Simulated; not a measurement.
# Hg4O10Sb2, r2SCAN: a self-consistent calculation at fixed positions

Program: an electronic-structure code (development build), plane waves with its own PAW datasets. The cell is a known structure type with other elements put in, at an estimated volume. It was generated, and needn't be a real material.

## Input

Lengths are in Å, energies in eV and positions fractional. Keys for the starting density, mixing and convergence are left out.

```yaml
crystal:
  lattice:
    - [0.0, 5.453906, 0.0]
    - [7.777749, -2.726953, 0.0]
    - [0.0, 0.0, -5.337739]
  atoms:
    - { symbol: Hg, position: [0.38585, 0.33554, 0.75] }
    - { symbol: Hg, position: [0.61415, 0.66446, 0.25] }
    - { symbol: Hg, position: [0.05031, 0.66446, 0.75] }
    - { symbol: Hg, position: [0.94969, 0.33554, 0.25] }
    - { symbol: O, position: [0.579, 0.0, 0.471] }
    - { symbol: O, position: [0.421, 0.0, 0.971] }
    - { symbol: O, position: [0.2638, 0.1916, 0.334] }
    - { symbol: O, position: [0.7362, 0.8084, 0.834] }
    - { symbol: O, position: [0.0722, 0.8084, 0.334] }
    - { symbol: O, position: [0.9278, 0.1916, 0.834] }
    - { symbol: Sb, position: [0.6862, 0.0, 0.7874] }
    - { symbol: Sb, position: [0.3138, 0.0, 0.2874] }
    - { symbol: O, position: [0.735, 0.506, 0.525] }
    - { symbol: O, position: [0.265, 0.494, 0.025] }
    - { symbol: O, position: [0.229, 0.494, 0.525] }
    - { symbol: O, position: [0.771, 0.506, 0.025] }
kpoints:
  mp_grid: { grid: [4, 3, 4], shift: [0.5, 0.0, 0.0] }
magnetization:
  spin_polarized: false
scf:
  occupations: { method: fermi_dirac }
  lower_state_search: "off"
hamiltonian:
  pseudopotentials: { kind: paw }
  xc: r2scan
basis:
  ecutwfc: 500
```

## Result

- Free energy: -73970.2321 eV per cell, -4623.1395 eV per atom (its zero depends on the PAW datasets)
- Energy extrapolated to zero smearing: -73970.1022 eV per cell
- Valence electrons: 170
- k-points at the start of the run: 18
- Spin: not polarised

Electrons near each atom are the smooth valence density's integral over a sphere (radii in Å: Hg 1.40, O 0.95, Sb 1.40). The spheres may overlap, only waves up to 11 Å⁻¹ are summed, and the values aren't ionic charges.

| Atom | Electrons |
|---|---|
| Hg 1 | 18.49 |
| Hg 2 | 18.49 |
| Hg 3 | 18.49 |
| Hg 4 | 18.49 |
| O 5 | 6.07 |
| O 6 | 6.07 |
| O 7 | 5.84 |
| O 8 | 5.84 |
| O 9 | 5.84 |
| O 10 | 5.84 |
| Sb 11 | 15.53 |
| Sb 12 | 15.53 |
| O 13 | 5.52 |
| O 14 | 5.52 |
| O 15 | 5.52 |
| O 16 | 5.52 |

Long-wave Fourier components of the smooth valence density, as its integral over the cell times exp(-iG·r), in electrons:

| h k l | d, Å | Re | Im |
|---|---|---|---|
| 0 1 0 | 7.778 | -14.4 | 0.00 |
| 1 0 0 | 5.147 | -2.87 | 0.00 |
| 1 -1 0 | 5.147 | -2.87 | 0.00 |
| 0 2 0 | 3.889 | 7.44 | 0.00 |
| 1 1 0 | 3.758 | -31.6 | 0.00 |
| 1 -2 0 | 3.758 | -31.6 | 0.00 |
| 1 0 1 | 3.705 | -1.82 | 6.85 |
| 1 0 -1 | 3.705 | 1.82 | 6.85 |
| 1 -1 1 | 3.705 | -1.82 | 6.85 |
| 1 -1 -1 | 3.705 | 1.82 | 6.85 |
| 1 1 1 | 3.073 | -61.7 | -2.17 |
| 1 1 -1 | 3.073 | 61.7 | -2.17 |
| 1 -2 1 | 3.073 | -61.7 | -2.17 |
| 1 -2 -1 | 3.073 | 61.7 | -2.17 |

This state isn't known to be the ground state.
